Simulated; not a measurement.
# Ag6Te4Cs2, a composed functional: a self-consistent calculation at fixed positions

Program: an electronic-structure code (development build), plane waves with its own PAW datasets. The cell is a known structure type with other elements put in, at an estimated volume. It was generated, and needn't be a real material.

## Input

Lengths are in Å, energies in eV and positions fractional. Keys for the starting density, mixing and convergence are left out.

```yaml
crystal:
  lattice:
    - [0.0, 4.613556, 0.0]
    - [8.766457, -2.306778, 0.0]
    - [3.584265, 0.0, -8.42763]
  atoms:
    - { symbol: Ag, position: [0.6925, 0.385, 0.542] }
    - { symbol: Ag, position: [0.3075, 0.615, 0.458] }
    - { symbol: Te, position: [0.5204, 0.0408, 0.7735] }
    - { symbol: Te, position: [0.4796, 0.9592, 0.2265] }
    - { symbol: Te, position: [0.2018, 0.4036, 0.2991] }
    - { symbol: Te, position: [0.7982, 0.5964, 0.7009] }
    - { symbol: Ag, position: [0.0622, 0.1244, 0.5922] }
    - { symbol: Ag, position: [0.9378, 0.8756, 0.4078] }
    - { symbol: Cs, position: [0.1347, 0.2694, 0.9535] }
    - { symbol: Cs, position: [0.8653, 0.7306, 0.0465] }
    - { symbol: Ag, position: [0.5878, 0.1756, 0.3745] }
    - { symbol: Ag, position: [0.4122, 0.8244, 0.6255] }
kpoints:
  mp_grid: { grid: [4, 3, 2], shift: [0.0, 0.5, 0.5] }
magnetization:
  spin_polarized: false
scf:
  occupations: { method: cold, width: 0.0361 }
  lower_state_search: "off"
hamiltonian:
  pseudopotentials: { kind: paw }
  xc:
    exchange: { pbe: { weight: 1.0, kappa: 0.792, mu: 0.121 } }
    correlation: pbe
basis:
  ecutwfc: 420
```

## Result

- Free energy: -83773.3438 eV per cell, -6981.1120 eV per atom (its zero depends on the PAW datasets)
- Energy extrapolated to zero smearing: -83773.3438 eV per cell
- Valence electrons: 196
- k-points at the start of the run: 12
- Spin: not polarised

Electrons near each atom are the smooth valence density's integral over a sphere (radii in Å: Ag 1.40, Te 1.40, Cs 1.40). The spheres may overlap, only waves up to 11 Å⁻¹ are summed, and the values aren't ionic charges.

| Atom | Electrons |
|---|---|
| Ag 1 | 18.01 |
| Ag 2 | 18.01 |
| Te 3 | 14.15 |
| Te 4 | 14.15 |
| Te 5 | 14.11 |
| Te 6 | 14.11 |
| Ag 7 | 18.05 |
| Ag 8 | 18.05 |
| Cs 9 | 6.69 |
| Cs 10 | 6.69 |
| Ag 11 | 18.03 |
| Ag 12 | 18.03 |

Long-wave Fourier components of the smooth valence density, as its integral over the cell times exp(-iG·r), in electrons:

| h k l | d, Å | Re | Im |
|---|---|---|---|
| 0 0 1 | 8.428 | -79.9 | 0.00 |
| 0 1 0 | 8.067 | 17.1 | 0.00 |
| 0 1 1 | 7.468 | -3.85 | 0.00 |
| 0 1 -1 | 4.941 | 9.40 | 0.00 |
| 0 1 2 | 4.533 | -5.75 | 0.00 |
| 1 0 0 | 4.436 | -18.8 | 0.00 |
| 1 -1 0 | 4.436 | -18.8 | 0.00 |
| 0 2 1 | 4.364 | 24.0 | 0.00 |
| 0 0 2 | 4.214 | 4.08 | 0.00 |
| 1 0 1 | 4.112 | -6.55 | 0.00 |
| 1 -1 -1 | 4.112 | -6.55 | 0.00 |
| 0 2 0 | 4.034 | 5.60 | 0.00 |
| 1 0 -1 | 3.762 | 16.5 | 0.00 |
| 1 -1 1 | 3.762 | 16.5 | 0.00 |

This state isn't known to be the ground state.
